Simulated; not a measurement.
# RbIP3, a composed functional: a self-consistent calculation at fixed positions

Program: an electronic-structure code (development build), plane waves with its own PAW datasets. The cell is a known structure type with other elements put in, then strained and with its atoms displaced. It was generated, and needn't be a real material.

## Input

Lengths are in Å, energies in eV and positions fractional. Keys for the starting density, mixing and convergence are left out.

```yaml
crystal:
  lattice:
    - [4.869212, -0.025338, -0.01398]
    - [-0.025338, 4.838383, -0.013686]
    - [-0.01398, -0.013686, 4.848133]
  atoms:
    - { symbol: Rb, position: [0.012059, 0.006328, 0.941179] }
    - { symbol: I, position: [0.428216, 0.523881, 0.555973] }
    - { symbol: P, position: [0.46226, 0.471018, 0.047882] }
    - { symbol: P, position: [0.033032, 0.479243, 0.50244] }
    - { symbol: P, position: [0.591831, 0.009108, 0.46286] }
kpoints:
  mp_grid: { grid: [4, 4, 4], shift: [0.0, 0.0, 0.0] }
magnetization:
  spin_polarized: false
scf:
  occupations: { method: gaussian, width: 0.1934 }
  lower_state_search: "off"
hamiltonian:
  pseudopotentials: { kind: paw }
  xc: { exchange: r2scan, correlation: pbe }
basis:
  ecutwfc: 500
```

## Result

- Free energy: -13074.1964 eV per cell, -2614.8393 eV per atom (its zero depends on the PAW datasets)
- Energy extrapolated to zero smearing: -13074.1636 eV per cell
- Valence electrons: 41
- k-points at the start of the run: 36
- Spin: not polarised

Electrons near each atom are the smooth valence density's integral over a sphere (radii in Å: Rb 1.40, I 1.40, P 1.39). The spheres may overlap, only waves up to 11 Å⁻¹ are summed, and the values aren't ionic charges.

| Atom | Electrons |
|---|---|
| Rb 1 | 7.54 |
| I 2 | 15.78 |
| P 3 | 4.53 |
| P 4 | 5.22 |
| P 5 | 4.33 |

Long-wave Fourier components of the smooth valence density, as its integral over the cell times exp(-iG·r), in electrons:

| h k l | d, Å | Re | Im |
|---|---|---|---|
| 1 0 0 | 4.869 | -8.37 | -6.03 |
| 0 0 1 | 4.848 | -10.0 | 5.16 |
| 0 1 0 | 4.838 | -10.1 | 0.49 |
| 1 -1 0 | 3.450 | 12.1 | 8.19 |
| 1 0 -1 | 3.445 | 9.36 | 3.52 |
| 0 1 -1 | 3.434 | 13.3 | 0.22 |
| 1 0 1 | 3.425 | 13.1 | 2.46 |
| 0 1 1 | 3.415 | 12.0 | -3.65 |
| 1 1 0 | 3.414 | 13.2 | 5.21 |
| 1 -1 -1 | 2.811 | 1.92 | -10.2 |
| 1 -1 1 | 2.811 | -1.26 | -2.45 |
| 1 1 -1 | 2.802 | -0.53 | -7.78 |
| 1 1 1 | 2.781 | -1.49 | 0.83 |
| 2 0 0 | 2.434 | 10.1 | 5.13 |

This state isn't known to be the ground state.
